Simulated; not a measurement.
# Mg16S15P, r2SCAN: a self-consistent calculation at fixed positions

Program: an electronic-structure code (development build), plane waves with its own PAW datasets. The cell is a crystal's, with a point defect. It was generated, and needn't be a real material.

## Input

Lengths are in Å, energies in eV and positions fractional. Keys for the starting density, mixing and convergence are left out.

```yaml
crystal:
  lattice:
    - [-5.18558786, 5.18558786, 5.18558786]
    - [5.18558786, -5.18558786, 5.18558786]
    - [5.18558786, 5.18558786, -5.18558786]
  atoms:
    - { symbol: Mg, position: [0.0, 0.0, 0.0] }
    - { symbol: Mg, position: [0.0, 0.25, 0.75] }
    - { symbol: Mg, position: [0.0, 0.5, 0.5] }
    - { symbol: Mg, position: [0.0, 0.75, 0.25] }
    - { symbol: Mg, position: [0.25, 0.0, 0.75] }
    - { symbol: Mg, position: [0.25, 0.25, 0.5] }
    - { symbol: Mg, position: [0.25, 0.5, 0.25] }
    - { symbol: Mg, position: [0.25, 0.75, 0.0] }
    - { symbol: Mg, position: [0.5, 0.0, 0.5] }
    - { symbol: Mg, position: [0.5, 0.25, 0.25] }
    - { symbol: Mg, position: [0.5, 0.5, 0.0] }
    - { symbol: Mg, position: [0.5, 0.75, 0.75] }
    - { symbol: Mg, position: [0.75, 0.0, 0.25] }
    - { symbol: Mg, position: [0.75, 0.25, 0.0] }
    - { symbol: Mg, position: [0.75, 0.5, 0.75] }
    - { symbol: Mg, position: [0.75, 0.75, 0.5] }
    - { symbol: S, position: [0.5, 0.5, 0.5] }
    - { symbol: S, position: [0.5, 0.75, 0.25] }
    - { symbol: S, position: [0.5, 0.0, 0.0] }
    - { symbol: S, position: [0.5, 0.25, 0.75] }
    - { symbol: S, position: [0.75, 0.5, 0.25] }
    - { symbol: S, position: [0.75, 0.75, 0.0] }
    - { symbol: S, position: [0.75, 0.0, 0.75] }
    - { symbol: S, position: [0.75, 0.25, 0.5] }
    - { symbol: S, position: [0.0, 0.5, 0.0] }
    - { symbol: S, position: [0.0, 0.75, 0.75] }
    - { symbol: S, position: [0.0, 0.0, 0.5] }
    - { symbol: S, position: [0.0, 0.25, 0.25] }
    - { symbol: S, position: [0.25, 0.5, 0.75] }
    - { symbol: S, position: [0.25, 0.75, 0.5] }
    - { symbol: S, position: [0.25, 0.0, 0.25] }
    - { symbol: P, position: [0.25, 0.25, 0.0], spin: 1.0 }
kpoints:
  mp_grid: { grid: [3, 3, 3], shift: [0.5, 0.5, 0.5] }
magnetization:
  spin_polarized: true
scf:
  occupations: { method: gaussian, width: 0.0367 }
hamiltonian:
  pseudopotentials: { kind: paw }
  xc: r2scan
basis:
  ecutwfc: 500
```

## Result

- Free energy: -45218.8856 eV per cell, -1413.0902 eV per atom (its zero depends on the PAW datasets)
- Energy extrapolated to zero smearing: -45218.8836 eV per cell
- Valence electrons: 255
- k-points at the start of the run: 4
- Spin: collinear

Electrons near each atom are the smooth valence density's integral over a sphere (radii in Å: Mg 1.40, S 1.32, P 1.39). The spheres may overlap, only waves up to 11 Å⁻¹ are summed, and the values aren't ionic charges. The spin moments are the program's own, from other spheres that don't overlap.

| Atom | Electrons | Spin moment, μB |
|---|---|---|
| Mg 1 | 8.97 | 0.01 |
| Mg 2 | 8.97 | 0.01 |
| Mg 3 | 8.95 | 0.00 |
| Mg 4 | 8.95 | 0.00 |
| Mg 5 | 8.97 | 0.01 |
| Mg 6 | 8.94 | 0.00 |
| Mg 7 | 8.97 | 0.01 |
| Mg 8 | 8.94 | 0.00 |
| Mg 9 | 8.95 | 0.00 |
| Mg 10 | 8.97 | 0.01 |
| Mg 11 | 8.97 | 0.01 |
| Mg 12 | 8.95 | 0.00 |
| Mg 13 | 8.95 | 0.00 |
| Mg 14 | 8.94 | 0.00 |
| Mg 15 | 8.95 | 0.00 |
| Mg 16 | 8.94 | 0.00 |
| S 17 | 5.52 | 0.03 |
| S 18 | 5.52 | 0.03 |
| S 19 | 5.52 | 0.03 |
| S 20 | 5.52 | 0.03 |
| S 21 | 5.52 | 0.03 |
| S 22 | 5.52 | 0.01 |
| S 23 | 5.52 | 0.03 |
| S 24 | 5.52 | 0.01 |
| S 25 | 5.52 | 0.03 |
| S 26 | 5.52 | 0.03 |
| S 27 | 5.52 | 0.03 |
| S 28 | 5.52 | 0.03 |
| S 29 | 5.52 | 0.03 |
| S 30 | 5.52 | 0.01 |
| S 31 | 5.52 | 0.03 |
| P 32 | 4.65 | 0.33 |

Long-wave Fourier components of the smooth valence density, as its integral over the cell times exp(-iG·r), in electrons:

| h k l | d, Å | Re | Im |
|---|---|---|---|
| 0 0 1 | 7.333 | -0.94 | 0.00 |
| 0 1 0 | 7.333 | 0.00 | 0.94 |
| 0 1 -1 | 7.333 | 0.00 | 0.94 |
| 1 0 0 | 7.333 | 0.00 | 0.94 |
| 1 0 -1 | 7.333 | 0.00 | 0.94 |
| 1 -1 0 | 7.333 | -0.94 | 0.00 |
| 1 1 -1 | 5.186 | 0.92 | 0.00 |
| 1 -1 1 | 5.186 | -0.92 | 0.00 |
| 1 -1 -1 | 5.186 | -0.92 | 0.00 |
| 0 1 1 | 4.234 | 0.00 | 0.92 |
| 0 1 -2 | 4.234 | 0.00 | 0.92 |
| 0 2 -1 | 4.234 | 0.92 | 0.00 |
| 1 0 1 | 4.234 | 0.00 | 0.92 |
| 1 0 -2 | 4.234 | 0.00 | 0.92 |

This state isn't known to be the ground state.
